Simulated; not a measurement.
# HoK3O8V2, PBE: a self-consistent calculation at fixed positions

Program: an electronic-structure code (development build), plane waves with its own PAW datasets. The cell is strained, with displaced atoms. It was generated, and needn't be a real material.

## Input

Lengths are in Å, energies in eV and positions fractional. Keys for the starting density, mixing and convergence are left out.

```yaml
crystal:
  lattice:
    - [5.86501999, 0.07012948, 0.04036345]
    - [-2.87177603, 5.12361081, -0.0756566]
    - [0.05226099, -0.08293822, 7.5504631]
  atoms:
    - { symbol: Ho, position: [0.01567989, 0.00868277, 0.5060284] }
    - { symbol: K, position: [0.67539029, 0.34729858, 0.69799326] }
    - { symbol: K, position: [0.33280742, 0.66925347, 0.28817206] }
    - { symbol: O, position: [0.64513623, 0.31928761, 0.04100769] }
    - { symbol: O, position: [0.32551671, 0.65656292, 0.95761261] }
    - { symbol: V, position: [0.65436325, 0.33599134, 0.26150599] }
    - { symbol: V, position: [0.35857271, 0.67563995, 0.73790456] }
    - { symbol: K, position: [0.0014205, 0.99970881, 0.99711809] }
    - { symbol: O, position: [0.19727378, 0.3456977, 0.67690135] }
    - { symbol: O, position: [0.6503286, 0.83582014, 0.67694144] }
    - { symbol: O, position: [0.17043223, 0.81256687, 0.66932828] }
    - { symbol: O, position: [0.34538292, 0.16436439, 0.33203326] }
    - { symbol: O, position: [0.84006382, 0.65646175, 0.33097155] }
    - { symbol: O, position: [0.84030971, 0.17650031, 0.33851213] }
kpoints:
  mp_grid: { grid: [4, 4, 3], shift: [0.5, 0.5, 0.5] }
magnetization:
  spin_polarized: false
scf:
  occupations: { method: fermi_dirac, width: 0.1135 }
  lower_state_search: "off"
hamiltonian:
  pseudopotentials: { kind: paw }
  xc: pbe
basis:
  ecutwfc: 420
```

## Result

- Free energy: -26308.7022 eV per cell, -1879.1930 eV per atom (its zero depends on the PAW datasets)
- Energy extrapolated to zero smearing: -26308.2524 eV per cell
- Valence electrons: 122
- k-points at the start of the run: 24
- Spin: not polarised

Electrons near each atom are the smooth valence density's integral over a sphere (radii in Å: Ho 1.40, K 1.40, O 0.95, V 1.40). The spheres may overlap, only waves up to 11 Å⁻¹ are summed, and the values aren't ionic charges.

| Atom | Electrons |
|---|---|
| Ho 1 | 19.23 |
| K 2 | 7.86 |
| K 3 | 7.87 |
| O 4 | 5.67 |
| O 5 | 5.69 |
| V 6 | 14.67 |
| V 7 | 15.39 |
| K 8 | 7.79 |
| O 9 | 5.74 |
| O 10 | 5.88 |
| O 11 | 5.74 |
| O 12 | 5.78 |
| O 13 | 5.72 |
| O 14 | 5.67 |

Long-wave Fourier components of the smooth valence density, as the integral over the cell of the density times exp(-iG·r), in electrons:

| h k l | d, Å | Re | Im |
|---|---|---|---|
| 0 0 1 | 7.549 | -22.8 | 1.15 |
| 0 1 0 | 5.157 | 5.31 | -0.40 |
| 1 0 0 | 5.151 | 3.10 | -2.54 |
| 1 -1 0 | 5.045 | 7.05 | -1.15 |
| 0 1 -1 | 4.302 | 3.58 | 0.61 |
| 1 0 1 | 4.257 | 1.29 | 0.00 |
| 1 0 -1 | 4.252 | -30.8 | 1.39 |
| 1 -1 1 | 4.240 | -32.5 | 2.76 |
| 0 1 1 | 4.215 | -31.9 | 1.37 |
| 1 -1 -1 | 4.151 | 5.00 | -0.08 |
| 0 0 2 | 3.774 | -14.8 | -0.96 |
| 0 1 -2 | 3.078 | 24.9 | -2.28 |
| 1 -1 2 | 3.056 | 24.0 | -2.14 |
| 1 0 2 | 3.046 | 26.0 | -0.14 |

This state isn't known to be the ground state. Spin polarisation was switched off, and a magnetic state may lie much lower.
